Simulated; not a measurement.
# Te4Tb2, r2SCAN: a self-consistent calculation at fixed positions

Program: an electronic-structure code (development build), plane waves with its own PAW datasets. The cell is a known structure type with other elements put in, at an estimated volume. It was generated, and needn't be a real material.

## Input

Lengths are in Å, energies in eV and positions fractional. Keys for the starting density, mixing and convergence are left out.

```yaml
crystal:
  lattice:
    - [4.481095, 0.0, 0.0]
    - [0.0, 4.481095, 0.0]
    - [0.0, 0.0, 9.041501]
  atoms:
    - { symbol: Te, position: [0.0, 0.0, 0.0] }
    - { symbol: Te, position: [0.5, 0.5, 0.0] }
    - { symbol: Te, position: [0.5, 0.0, 0.625] }
    - { symbol: Te, position: [0.0, 0.5, 0.375] }
    - { symbol: Tb, position: [0.5, 0.0, 0.26] }
    - { symbol: Tb, position: [0.0, 0.5, 0.74] }
kpoints:
  mp_grid: { grid: [4, 4, 2], shift: [0.0, 0.0, 0.5] }
magnetization:
  spin_polarized: false
scf:
  occupations: { method: fermi_dirac }
  lower_state_search: standard
hamiltonian:
  pseudopotentials: { kind: paw }
  xc: r2scan
basis:
  ecutwfc: 500
```

## Result

- Free energy: -47890.0632 eV per cell, -7981.6772 eV per atom (its zero depends on the PAW datasets)
- Energy extrapolated to zero smearing: -47889.9452 eV per cell
- Valence electrons: 102
- k-points at the start of the run: 16 (the crystal's symmetry wasn't imposed)
- Spin: not polarised

Electrons near each atom are the smooth valence density's integral over a sphere (radii in Å: Te 1.40, Tb 1.40). The spheres may overlap, only waves up to 11 Å⁻¹ are summed, and the values aren't ionic charges.

| Atom | Electrons |
|---|---|
| Te 1 | 14.12 |
| Te 2 | 14.12 |
| Te 3 | 14.16 |
| Te 4 | 14.16 |
| Tb 5 | 16.68 |
| Tb 6 | 16.68 |

Long-wave Fourier components of the smooth valence density, as its integral over the cell times exp(-iG·r), in electrons:

| h k l | d, Å | Re | Im |
|---|---|---|---|
| 0 0 1 | 9.041 | 6.37 | 0.00 |
| 0 0 2 | 4.521 | -4.57 | 0.00 |
| 0 1 1 | 4.015 | 0.00 | -11.1 |
| 0 1 -1 | 4.015 | 0.00 | 11.1 |
| 1 0 1 | 4.015 | 0.00 | 11.1 |
| 1 0 -1 | 4.015 | 0.00 | -11.1 |
| 0 1 2 | 3.183 | 0.00 | -16.9 |
| 0 1 -2 | 3.183 | 0.00 | 16.9 |
| 1 0 2 | 3.183 | 0.00 | 16.9 |
| 1 0 -2 | 3.183 | 0.00 | -16.9 |
| 1 1 0 | 3.169 | -24.1 | 0.00 |
| 1 -1 0 | 3.169 | -24.1 | 0.00 |
| 0 0 3 | 3.014 | 36.3 | 0.00 |
| 1 1 1 | 2.990 | 33.4 | 0.00 |

This state isn't known to be the ground state.
